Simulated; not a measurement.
# F2S2Pr2, PBE: a self-consistent calculation at fixed positions

Program: an electronic-structure code (development build), plane waves with its own PAW datasets. The cell matches entry 1532164 of the Crystallography Open Database, at 1.039 times its volume per atom.

## Input

Lengths are in Å, energies in eV and positions fractional. Keys for the starting density, mixing and convergence are left out.

```yaml
crystal:
  lattice:
    - [4.01346162, 0.0, 0.0]
    - [0.0, 4.01346162, 0.0]
    - [0.0, 0.0, 7.01603773]
  atoms:
    - { symbol: F, position: [0.75, 0.25, 0.0] }
    - { symbol: F, position: [0.25, 0.75, 0.0] }
    - { symbol: S, position: [0.25, 0.25, 0.6496] }
    - { symbol: S, position: [0.75, 0.75, 0.3504] }
    - { symbol: Pr, position: [0.25, 0.25, 0.23031] }
    - { symbol: Pr, position: [0.75, 0.75, 0.76969] }
kpoints:
  mp_grid: { grid: [5, 5, 3], shift: [0.0, 0.0, 0.0] }
magnetization:
  spin_polarized: true
scf:
  occupations: { method: cold, width: 0.0224 }
hamiltonian:
  pseudopotentials: { kind: paw }
  xc: pbe
basis:
  ecutwfc: 420
```

## Result

- Free energy: -17302.1253 eV per cell, -2883.6875 eV per atom (its zero depends on the PAW datasets)
- Energy extrapolated to zero smearing: -17302.1253 eV per cell
- Valence electrons: 52
- k-points at the start of the run: 12
- Spin: collinear
- Total spin moment of the cell: about 4.0 μB

Electrons near each atom are the smooth valence density's integral over a sphere (radii in Å: F 0.96, S 1.32, Pr 1.40). The spheres may overlap, only waves up to 11 Å⁻¹ are summed, and the values aren't ionic charges. The spin moments are the program's own, from other spheres that don't overlap.

| Atom | Electrons | Spin moment, μB |
|---|---|---|
| F 1 | 6.71 | 0.00 |
| F 2 | 6.71 | 0.00 |
| S 3 | 5.37 | -0.06 |
| S 4 | 5.37 | -0.06 |
| Pr 5 | 10.30 | 1.96 |
| Pr 6 | 10.30 | 1.96 |

Long-wave Fourier components of the smooth valence density, as its integral over the cell times exp(-iG·r), in electrons:

| h k l | d, Å | Re | Im |
|---|---|---|---|
| 0 0 1 | 7.016 | 9.83 | 0.00 |
| 0 0 2 | 3.508 | -3.52 | 0.00 |
| 0 1 1 | 3.484 | -7.93 | 0.00 |
| 0 1 -1 | 3.484 | 7.93 | 0.00 |
| 1 0 1 | 3.484 | -7.93 | 0.00 |
| 1 0 -1 | 3.484 | 7.93 | 0.00 |
| 1 1 0 | 2.838 | -4.57 | 0.00 |
| 1 -1 0 | 2.838 | 4.57 | 0.00 |
| 0 1 2 | 2.641 | -6.17 | 0.00 |
| 0 1 -2 | 2.641 | 6.17 | 0.00 |
| 1 0 2 | 2.641 | -6.17 | 0.00 |
| 1 0 -2 | 2.641 | 6.17 | 0.00 |
| 1 1 1 | 2.631 | 11.5 | 0.00 |
| 1 1 -1 | 2.631 | 11.5 | 0.00 |

This state isn't known to be the ground state. An open f shell has many self-consistent states, and a run often ends in a higher one.
